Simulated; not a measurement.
# Re4Co4B4, LDA with spin-orbit coupling: a self-consistent calculation at fixed positions

Program: an electronic-structure code (development build), plane waves with its own PAW datasets. The cell is strained, with displaced atoms. It was generated, and needn't be a real material.

## Input

Lengths are in Å, energies in eV and positions fractional. Keys for the starting density, mixing and convergence are left out.

```yaml
crystal:
  lattice:
    - [5.643255, -0.043522, -0.168807]
    - [-0.02482, 3.28999, -0.028291]
    - [-0.195886, -0.057565, 6.623233]
  atoms:
    - { symbol: Re, position: [0.998438, 0.20456, 0.198103] }
    - { symbol: Re, position: [0.461044, 0.704507, 0.677166] }
    - { symbol: Re, position: [0.503358, 0.302547, 0.30901] }
    - { symbol: Re, position: [0.013421, 0.765122, 0.815451] }
    - { symbol: Co, position: [0.094449, 0.27299, 0.584841] }
    - { symbol: Co, position: [0.352932, 0.741992, 0.07183] }
    - { symbol: Co, position: [0.637746, 0.237122, 0.959634] }
    - { symbol: Co, position: [0.834517, 0.768558, 0.445152] }
    - { symbol: B, position: [0.760236, 0.23883, 0.606774] }
    - { symbol: B, position: [0.726607, 0.748122, 0.130749] }
    - { symbol: B, position: [0.25764, 0.251432, 0.873321] }
    - { symbol: B, position: [0.259383, 0.755607, 0.36365] }
kpoints:
  mp_grid: { grid: [3, 6, 3], shift: [0.0, 0.5, 0.0] }
magnetization:
  noncollinear: true
  spin_orbit: true
scf:
  occupations: { method: fermi_dirac, width: 0.0407 }
hamiltonian:
  pseudopotentials: { kind: paw_fr }
  xc: lda
basis:
  ecutwfc: 420
```

## Result

- Free energy: -63385.7798 eV per cell, -5282.1483 eV per atom (its zero depends on the PAW datasets)
- Energy extrapolated to zero smearing: -63385.7529 eV per cell
- Valence electrons: 140
- k-points at the start of the run: 27
- Spin: spinor wavefunctions, with every site's spin moment under 0.01 μB

Electrons near each atom are the smooth valence density's integral over a sphere (radii in Å: Re 1.40, Co 1.39, B 1.15). The spheres may overlap, only waves up to 11 Å⁻¹ are summed, and the values aren't ionic charges.

| Atom | Electrons |
|---|---|
| Re 1 | 13.88 |
| Re 2 | 13.80 |
| Re 3 | 14.17 |
| Re 4 | 14.08 |
| Co 5 | 18.00 |
| Co 6 | 17.91 |
| Co 7 | 17.57 |
| Co 8 | 17.84 |
| B 9 | 3.22 |
| B 10 | 3.27 |
| B 11 | 3.30 |
| B 12 | 3.20 |

Long-wave Fourier components of the smooth valence density, as its integral over the cell times exp(-iG·r), in electrons:

| h k l | d, Å | Re | Im |
|---|---|---|---|
| 0 0 1 | 6.614 | -0.20 | -1.48 |
| 1 0 0 | 5.635 | 1.19 | 0.43 |
| 1 0 -1 | 4.421 | -22.4 | -9.93 |
| 1 0 1 | 4.168 | -13.9 | 1.65 |
| 0 0 2 | 3.307 | 10.9 | -7.05 |
| 0 1 0 | 3.289 | -1.90 | 0.53 |
| 0 1 -1 | 2.966 | 9.43 | 0.28 |
| 1 0 -2 | 2.929 | 18.2 | 10.5 |
| 0 1 1 | 2.924 | -2.22 | -3.55 |
| 1 -1 0 | 2.861 | 2.17 | 7.32 |
| 1 1 0 | 2.821 | 11.1 | 0.69 |
| 2 0 0 | 2.818 | 18.0 | 1.25 |
| 1 0 2 | 2.781 | -23.7 | 7.37 |
| 2 0 -1 | 2.650 | -18.0 | -7.55 |

This state isn't known to be the ground state.
